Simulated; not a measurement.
# Na2Li6, HSE06: a self-consistent calculation at fixed positions

Program: an electronic-structure code (development build), plane waves with its own PAW datasets. The cell is a known structure type with other elements put in, then strained and with its atoms displaced. It was generated, and needn't be a real material.

## Input

Lengths are in Å, energies in eV and positions fractional. Keys for the starting density, mixing and convergence are left out.

```yaml
crystal:
  lattice:
    - [4.618194, 0.063827, 0.030576]
    - [-2.253821, 3.852802, 0.119876]
    - [0.054043, 0.275859, 8.06659]
  atoms:
    - { symbol: Na, position: [0.346876, 0.661834, 0.248987] }
    - { symbol: Na, position: [0.702494, 0.286459, 0.75166] }
    - { symbol: Li, position: [0.022729, 0.003456, 0.254675] }
    - { symbol: Li, position: [0.983751, 0.006397, 0.778917] }
    - { symbol: Li, position: [0.275462, 0.61767, 0.616182] }
    - { symbol: Li, position: [0.669328, 0.350875, 0.085145] }
    - { symbol: Li, position: [0.298397, 0.639622, 0.89992] }
    - { symbol: Li, position: [0.630993, 0.32604, 0.393327] }
kpoints:
  mp_grid: { grid: [3, 3, 1], shift: [0, 0, 0] }
magnetization:
  spin_polarized: false
scf:
  occupations: { method: fermi_dirac }
hamiltonian:
  pseudopotentials: { kind: paw }
  xc: hse06
basis:
  ecutwfc: 420
```

## Result

The hybrid ran on the mesh above. Its free energy and density were then corrected to a 5×5×3 mesh, by adding the change that a PBE run showed between the two meshes.

- Free energy: -4198.5007 eV per cell, -524.8126 eV per atom (its zero depends on the PAW datasets)
- Valence electrons: 36
- k-points at the start of the run: 5
- Spin: not polarised

Electrons near each atom are the smooth valence density's integral over a sphere (radii in Å: Na 1.40, Li 1.40). The spheres may overlap, only waves up to 11 Å⁻¹ are summed, and the values aren't ionic charges.

| Atom | Electrons |
|---|---|
| Na 1 | 8.48 |
| Na 2 | 8.50 |
| Li 3 | 2.59 |
| Li 4 | 2.65 |
| Li 5 | 2.64 |
| Li 6 | 2.63 |
| Li 7 | 2.69 |
| Li 8 | 2.62 |

Long-wave Fourier components of the smooth valence density, as its integral over the cell times exp(-iG·r), in electrons:

| h k l | d, Å | Re | Im |
|---|---|---|---|
| 0 0 1 | 8.052 | 0.95 | 0.30 |
| 0 0 2 | 4.026 | -16.5 | 1.06 |
| 1 0 0 | 4.015 | -5.52 | 0.18 |
| 1 -1 0 | 3.920 | -8.81 | 2.68 |
| 0 1 0 | 3.877 | -6.34 | -1.57 |
| 1 0 1 | 3.661 | -8.55 | 3.14 |
| 0 1 1 | 3.591 | 9.16 | 1.69 |
| 1 -1 -1 | 3.559 | -5.31 | 3.91 |
| 1 0 -1 | 3.529 | 8.93 | -2.35 |
| 1 -1 1 | 3.491 | 5.21 | -3.73 |
| 0 1 -1 | 3.403 | -9.03 | -1.31 |
| 1 0 2 | 2.910 | 1.26 | -0.31 |
| 0 1 2 | 2.893 | 0.92 | 1.47 |
| 1 -1 -2 | 2.844 | 3.73 | -3.90 |

This state isn't known to be the ground state.
